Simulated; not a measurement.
# Tb2O4, r2SCAN: a self-consistent calculation at fixed positions

Program: an electronic-structure code (development build), plane waves with its own PAW datasets. The cell is a known structure type with other elements put in, at an estimated volume. It was generated, and needn't be a real material.

## Input

Lengths are in Å, energies in eV and positions fractional. Keys for the starting density, mixing and convergence are left out.

```yaml
crystal:
  lattice:
    - [2.55759376, 2.55759376, 0.0]
    - [-2.55759376, 2.55759376, 0.0]
    - [0.0, 0.0, 5.11518753]
  atoms:
    - { symbol: Tb, position: [0.0, 0.0, 0.0], spin: 7.0 }
    - { symbol: Tb, position: [0.5, 0.5, 0.5], spin: -7.0 }
    - { symbol: O, position: [0.5, 0.0, 0.25] }
    - { symbol: O, position: [0.0, 0.5, 0.75] }
    - { symbol: O, position: [0.5, 0.0, 0.75] }
    - { symbol: O, position: [0.0, 0.5, 0.25] }
kpoints:
  mp_grid: { grid: [5, 5, 4], shift: [0.0, 0.0, 0.0] }
magnetization:
  spin_polarized: true
scf:
  occupations: { method: fermi_dirac, width: 0.0636 }
hamiltonian:
  pseudopotentials: { kind: paw }
  xc: r2scan
basis:
  ecutwfc: 500
```

## Result

- Free energy: -22197.7044 eV per cell, -3699.6174 eV per atom (its zero depends on the PAW datasets)
- Energy extrapolated to zero smearing: -22197.7044 eV per cell
- Valence electrons: 62
- k-points at the start of the run: 18
- Spin: collinear
- Total spin moment of the cell: about 0.0 μB

Electrons near each atom are the smooth valence density's integral over a sphere (radii in Å: Tb 1.40, O 0.95). The spheres may overlap, only waves up to 11 Å⁻¹ are summed, and the values aren't ionic charges. The spin moments are the program's own, from other spheres that don't overlap.

| Atom | Electrons | Spin moment, μB |
|---|---|---|
| Tb 1 | 17.03 | 6.42 |
| Tb 2 | 17.03 | -6.42 |
| O 3 | 5.82 | 0.00 |
| O 4 | 5.82 | 0.00 |
| O 5 | 5.82 | 0.00 |
| O 6 | 5.82 | 0.00 |

Long-wave Fourier components of the smooth valence density, as its integral over the cell times exp(-iG·r), in electrons:

| h k l | d, Å | Re | Im |
|---|---|---|---|
| 0 1 1 | 2.953 | 22.5 | 0.00 |
| 0 1 -1 | 2.953 | 22.5 | 0.00 |
| 1 0 1 | 2.953 | 22.5 | 0.00 |
| 1 0 -1 | 2.953 | 22.5 | 0.00 |
| 0 0 2 | 2.558 | 3.53 | 0.00 |
| 1 1 0 | 2.558 | 3.54 | 0.00 |
| 1 -1 0 | 2.558 | 3.54 | 0.00 |
| 1 1 2 | 1.808 | 23.3 | 0.00 |
| 1 1 -2 | 1.808 | 23.3 | 0.00 |
| 1 -1 2 | 1.808 | 23.3 | 0.00 |
| 1 -1 -2 | 1.808 | 23.3 | 0.00 |
| 0 2 0 | 1.808 | 23.3 | 0.00 |
| 2 0 0 | 1.808 | 23.3 | 0.00 |
| 0 1 3 | 1.542 | 9.48 | 0.00 |

This state isn't known to be the ground state. An open f shell has many self-consistent states, and a run often ends in a higher one.
